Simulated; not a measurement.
# Sn6Nb10, PBE: a self-consistent calculation at fixed positions

Program: an electronic-structure code (development build), plane waves with its own PAW datasets. The cell is a slab in vacuum. It was generated, and needn't be a real material.

## Input

Lengths are in Å, energies in eV and positions fractional. Keys for the starting density, mixing and convergence are left out.

```yaml
crystal:
  lattice:
    - [8.003467, 0.0, 0.0]
    - [1.801303, -4.974478, 0.0]
    - [0.0, 0.0, 23.3868781]
  atoms:
    - { symbol: Sn, position: [0.500628, 0.219692, 0.58517893] }
    - { symbol: Sn, position: [0.169594, 0.903259, 0.4787924] }
    - { symbol: Sn, position: [0.508052, 0.279461, 0.37079721] }
    - { symbol: Sn, position: [0.81813, 0.581475, 0.47947162] }
    - { symbol: Sn, position: [0.002389, 0.692676, 0.63654833] }
    - { symbol: Sn, position: [0.993257, 0.188539, 0.63547445] }
    - { symbol: Nb, position: [0.495592, 0.488182, 0.47876095] }
    - { symbol: Nb, position: [0.50065, 0.004925, 0.47587178] }
    - { symbol: Nb, position: [0.851394, 0.102489, 0.41089807] }
    - { symbol: Nb, position: [0.69987, 0.595665, 0.59040031] }
    - { symbol: Nb, position: [0.144635, 0.402996, 0.54349014] }
    - { symbol: Nb, position: [0.294976, 0.859102, 0.36345167] }
    - { symbol: Nb, position: [0.299333, 0.798568, 0.59107952] }
    - { symbol: Nb, position: [0.859004, 0.040839, 0.54162051] }
    - { symbol: Nb, position: [0.708728, 0.677143, 0.36601982] }
    - { symbol: Nb, position: [0.143265, 0.454453, 0.40502393] }
kpoints:
  mp_grid: { grid: [3, 4, 1], shift: [0.5, 0.5, 0.0] }
magnetization:
  spin_polarized: false
scf:
  occupations: { method: fermi_dirac, width: 0.0668 }
  lower_state_search: "off"
hamiltonian:
  pseudopotentials: { kind: paw }
  xc: pbe
efield:
  axis: 3
  dipole_correction: true
basis:
  ecutwfc: 420
```

## Result

- Free energy: -81660.1637 eV per cell, -5103.7602 eV per atom (its zero depends on the PAW datasets)
- Energy extrapolated to zero smearing: -81660.0430 eV per cell
- Valence electrons: 214
- k-points at the start of the run: 6
- Spin: not polarised

Electrons near each atom are the smooth valence density's integral over a sphere (radii in Å: Sn 1.40, Nb 1.40). The spheres may overlap, only waves up to 11 Å⁻¹ are summed, and the values aren't ionic charges.

| Atom | Electrons |
|---|---|
| Sn 1 | 12.47 |
| Sn 2 | 12.62 |
| Sn 3 | 12.51 |
| Sn 4 | 12.64 |
| Sn 5 | 12.61 |
| Sn 6 | 12.62 |
| Nb 7 | 11.53 |
| Nb 8 | 11.48 |
| Nb 9 | 11.18 |
| Nb 10 | 11.27 |
| Nb 11 | 11.32 |
| Nb 12 | 11.10 |
| Nb 13 | 11.26 |
| Nb 14 | 11.37 |
| Nb 15 | 11.13 |
| Nb 16 | 11.10 |

Long-wave Fourier components of the smooth valence density, as its integral over the cell times exp(-iG·r), in electrons:

| h k l | d, Å | Re | Im |
|---|---|---|---|
| 0 0 1 | 23.387 | -177 | -2.02 |
| 0 0 2 | 11.693 | 90.1 | 1.10 |
| 0 0 3 | 7.796 | -3.29 | 2.68 |
| 1 0 0 | 7.525 | 3.39 | 1.35 |
| 1 0 1 | 7.164 | -0.82 | 18.9 |
| 1 0 -1 | 7.164 | -1.09 | -21.6 |
| 1 0 2 | 6.328 | -4.67 | -22.1 |
| 1 0 -2 | 6.328 | -3.54 | 24.5 |
| 0 0 4 | 5.847 | -41.3 | -6.03 |
| 1 0 3 | 5.414 | 8.36 | 6.18 |
| 1 0 -3 | 5.414 | 5.96 | -7.78 |
| 1 1 0 | 5.008 | 5.88 | -0.32 |
| 0 1 0 | 4.974 | -3.73 | 3.40 |
| 1 1 1 | 4.897 | -4.36 | 0.67 |

This state isn't known to be the ground state.
